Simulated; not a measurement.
# Co8Nd4, PBE: a self-consistent calculation at fixed positions

Program: an electronic-structure code (development build), plane waves with its own PAW datasets. The cell is disordered. It was generated, and needn't be a real material.

## Input

Lengths are in Å, energies in eV and positions fractional. Keys for the starting density, mixing and convergence are left out.

```yaml
crystal:
  lattice:
    - [6.685558, 0.365083, -0.418992]
    - [-0.606086, 5.074946, -0.408658]
    - [0.269206, -0.199664, 6.541418]
  atoms:
    - { symbol: Co, position: [0.394732, 0.863837, 0.222413] }
    - { symbol: Co, position: [0.931423, 0.528407, 0.584308] }
    - { symbol: Co, position: [0.495854, 0.093166, 0.546324] }
    - { symbol: Co, position: [0.934731, 0.302239, 0.257584] }
    - { symbol: Co, position: [0.618887, 0.18456, 0.151874] }
    - { symbol: Co, position: [0.263197, 0.412208, 0.604176] }
    - { symbol: Co, position: [0.262164, 0.769696, 0.856811] }
    - { symbol: Co, position: [0.516499, 0.527062, 0.385994] }
    - { symbol: Nd, position: [0.643379, 0.616162, 0.942635] }
    - { symbol: Nd, position: [0.250635, 0.288697, 0.007628] }
    - { symbol: Nd, position: [0.848209, 0.094679, 0.770692] }
    - { symbol: Nd, position: [0.998035, 0.80929, 0.262118] }
kpoints:
  mp_grid: { grid: [3, 4, 3], shift: [0.5, 0.5, 0.5] }
magnetization:
  spin_polarized: false
scf:
  occupations: { method: fermi_dirac }
  lower_state_search: "off"
hamiltonian:
  pseudopotentials: { kind: paw }
  xc: pbe
basis:
  ecutwfc: 420
```

## Result

- Free energy: -70323.0358 eV per cell, -5860.2530 eV per atom (its zero depends on the PAW datasets)
- Energy extrapolated to zero smearing: -70321.9650 eV per cell
- Valence electrons: 192
- k-points at the start of the run: 18
- Spin: not polarised

Electrons near each atom are the smooth valence density's integral over a sphere (radii in Å: Co 1.39, Nd 1.40). The spheres may overlap, only waves up to 11 Å⁻¹ are summed, and the values aren't ionic charges.

| Atom | Electrons |
|---|---|
| Co 1 | 16.87 |
| Co 2 | 16.61 |
| Co 3 | 16.43 |
| Co 4 | 16.88 |
| Co 5 | 16.87 |
| Co 6 | 16.65 |
| Co 7 | 16.57 |
| Co 8 | 16.53 |
| Nd 9 | 11.76 |
| Nd 10 | 11.80 |
| Nd 11 | 11.68 |
| Nd 12 | 11.77 |

Long-wave Fourier components of the smooth valence density, as its integral over the cell times exp(-iG·r), in electrons:

| h k l | d, Å | Re | Im |
|---|---|---|---|
| 1 0 0 | 6.694 | -18.3 | -9.32 |
| 0 0 1 | 6.504 | -9.19 | -16.7 |
| 0 1 0 | 5.084 | -15.1 | -12.2 |
| 1 0 -1 | 4.736 | -13.5 | -12.4 |
| 1 0 1 | 4.596 | 12.0 | 9.85 |
| 0 1 -1 | 4.252 | 26.4 | 16.9 |
| 1 -1 0 | 4.175 | -30.8 | 4.32 |
| 1 1 0 | 3.933 | 2.73 | -0.31 |
| 0 1 1 | 3.797 | 12.4 | 0.98 |
| 1 -1 1 | 3.643 | -4.91 | 12.2 |
| 1 1 -1 | 3.538 | 37.9 | -1.19 |
| 1 -1 -1 | 3.397 | 5.73 | -5.06 |
| 2 0 0 | 3.347 | 17.8 | 21.6 |
| 0 0 2 | 3.252 | -11.6 | -14.2 |

This state isn't known to be the ground state.
